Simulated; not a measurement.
# Cs2Au2Ir2Se6, PBE: a self-consistent calculation at fixed positions

Program: an electronic-structure code (development build), plane waves with its own PAW datasets. The cell is a known structure type with other elements put in, then strained and with its atoms displaced. It was generated, and needn't be a real material.

## Input

Lengths are in Å, energies in eV and positions fractional. Keys for the starting density, mixing and convergence are left out.

```yaml
crystal:
  lattice:
    - [4.1732, -0.016358, 0.159035]
    - [2.117036, -7.963286, 0.241803]
    - [-0.418212, 0.229369, -10.774015]
  atoms:
    - { symbol: Cs, position: [0.714464, 0.517348, 0.753762] }
    - { symbol: Cs, position: [0.239018, 0.479473, 0.249356] }
    - { symbol: Au, position: [0.991092, 0.996258, 0.995443] }
    - { symbol: Au, position: [0.009068, 0.001342, 0.493206] }
    - { symbol: Ir, position: [0.487064, 0.087172, 0.75341] }
    - { symbol: Ir, position: [0.508451, 0.909555, 0.249595] }
    - { symbol: Se, position: [0.352986, 0.249721, 0.96214] }
    - { symbol: Se, position: [0.612017, 0.755045, 0.463439] }
    - { symbol: Se, position: [0.596944, 0.764184, 0.047335] }
    - { symbol: Se, position: [0.374093, 0.243173, 0.558956] }
    - { symbol: Se, position: [0.036005, 0.905107, 0.754021] }
    - { symbol: Se, position: [0.950393, 0.10642, 0.250849] }
kpoints:
  mp_grid: { grid: [5, 3, 2], shift: [0.5, 0.5, 0.5] }
magnetization:
  spin_polarized: false
scf:
  occupations: { method: fermi_dirac }
  lower_state_search: "off"
hamiltonian:
  pseudopotentials: { kind: paw }
  xc: pbe
basis:
  ecutwfc: 420
```

## Result

- Free energy: -94325.8059 eV per cell, -7860.4838 eV per atom (its zero depends on the PAW datasets)
- Energy extrapolated to zero smearing: -94325.6059 eV per cell
- Valence electrons: 186
- k-points at the start of the run: 15
- Spin: not polarised

Electrons near each atom are the smooth valence density's integral over a sphere (radii in Å: Cs 1.40, Au 1.40, Ir 1.40, Se 1.40). The spheres may overlap, only waves up to 11 Å⁻¹ are summed, and the values aren't ionic charges.

| Atom | Electrons |
|---|---|
| Cs 1 | 6.71 |
| Cs 2 | 6.70 |
| Au 3 | 17.64 |
| Au 4 | 17.62 |
| Ir 5 | 15.79 |
| Ir 6 | 15.72 |
| Se 7 | 14.85 |
| Se 8 | 14.83 |
| Se 9 | 14.93 |
| Se 10 | 14.90 |
| Se 11 | 14.99 |
| Se 12 | 14.92 |

Long-wave Fourier components of the smooth valence density, as its integral over the cell times exp(-iG·r), in electrons:

| h k l | d, Å | Re | Im |
|---|---|---|---|
| 0 0 1 | 10.743 | 1.27 | 0.92 |
| 0 1 0 | 7.950 | 73.6 | -0.56 |
| 0 1 -1 | 6.520 | -12.9 | -0.54 |
| 0 1 1 | 6.268 | 13.9 | -0.03 |
| 0 0 2 | 5.372 | 10.8 | -0.74 |
| 0 1 -2 | 4.539 | 0.16 | -0.04 |
| 0 1 2 | 4.368 | -2.73 | 4.23 |
| 1 1 0 | 4.033 | -6.22 | -3.21 |
| 1 0 0 | 4.023 | -9.19 | -3.09 |
| 0 2 0 | 3.975 | 5.30 | 2.20 |
| 1 1 -1 | 3.886 | 20.6 | 2.14 |
| 1 0 -1 | 3.849 | -8.53 | 0.06 |
| 0 2 -1 | 3.779 | -0.92 | 2.35 |
| 1 0 1 | 3.691 | 9.15 | -1.81 |

This state isn't known to be the ground state.
